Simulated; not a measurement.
# O6CoReSr2, PBEsol: a self-consistent calculation at fixed positions

Program: an electronic-structure code (development build), plane waves with its own PAW datasets. The cell is strained, with displaced atoms. It was generated, and needn't be a real material.

## Input

Lengths are in Å, energies in eV and positions fractional. Keys for the starting density, mixing and convergence are left out.

```yaml
crystal:
  lattice:
    - [0.02175, 5.575808, 0.021608]
    - [5.350939, 0.02175, 0.001141]
    - [2.685529, 2.783336, -3.956072]
  atoms:
    - { symbol: O, position: [0.23965, 0.283907, 0.983311] }
    - { symbol: O, position: [0.285294, 0.766138, 0.007299] }
    - { symbol: O, position: [0.74895, 0.692628, 0.016697] }
    - { symbol: O, position: [0.690873, 0.219265, 0.983503] }
    - { symbol: Co, position: [0.001206, 0.990669, 0.027045] }
    - { symbol: Re, position: [0.499269, 0.507111, 0.001959] }
    - { symbol: Sr, position: [0.757837, 0.248689, 0.486667] }
    - { symbol: Sr, position: [0.211414, 0.744147, 0.519911] }
    - { symbol: O, position: [0.262536, 0.257456, 0.481473] }
    - { symbol: O, position: [0.732474, 0.728772, 0.548805] }
kpoints:
  mp_grid: { grid: [4, 4, 5], shift: [0.5, 0.0, 0.0] }
magnetization:
  spin_polarized: false
scf:
  occupations: { method: fermi_dirac, width: 0.0396 }
  lower_state_search: "off"
hamiltonian:
  pseudopotentials: { kind: paw }
  xc: pbesol
basis:
  ecutwfc: 420
```

## Result

- Free energy: -26184.2226 eV per cell, -2618.4223 eV per atom (its zero depends on the PAW datasets)
- Energy extrapolated to zero smearing: -26184.2029 eV per cell
- Valence electrons: 88
- k-points at the start of the run: 40
- Spin: not polarised

Electrons near each atom are the smooth valence density's integral over a sphere (radii in Å: O 0.95, Co 1.39, Re 1.40, Sr 1.40). The spheres may overlap, only waves up to 11 Å⁻¹ are summed, and the values aren't ionic charges.

| Atom | Electrons |
|---|---|
| O 1 | 5.74 |
| O 2 | 5.80 |
| O 3 | 5.82 |
| O 4 | 5.74 |
| Co 5 | 16.94 |
| Re 6 | 15.57 |
| Sr 7 | 8.10 |
| Sr 8 | 8.10 |
| O 9 | 5.72 |
| O 10 | 5.82 |

Long-wave Fourier components of the smooth valence density, as its integral over the cell times exp(-iG·r), in electrons:

| h k l | d, Å | Re | Im |
|---|---|---|---|
| 1 0 0 | 4.579 | 1.77 | -0.25 |
| 1 0 1 | 4.545 | -0.84 | -2.77 |
| 0 1 0 | 4.437 | 1.10 | 1.03 |
| 0 1 1 | 4.436 | 1.56 | -0.95 |
| 0 0 1 | 3.967 | 22.3 | -1.00 |
| 1 1 1 | 3.876 | 20.7 | -3.50 |
| 1 -1 0 | 3.845 | 21.7 | -2.24 |
| 2 0 1 | 2.788 | 21.0 | -3.18 |
| 1 1 0 | 2.780 | 18.7 | 0.85 |
| 1 -1 -1 | 2.768 | 18.9 | 1.62 |
| 1 1 2 | 2.765 | 17.4 | -1.85 |
| 1 -1 1 | 2.754 | 18.5 | -1.84 |
| 0 2 1 | 2.675 | 20.1 | -3.25 |
| 1 0 -1 | 2.397 | 3.14 | 1.67 |

This state isn't known to be the ground state.
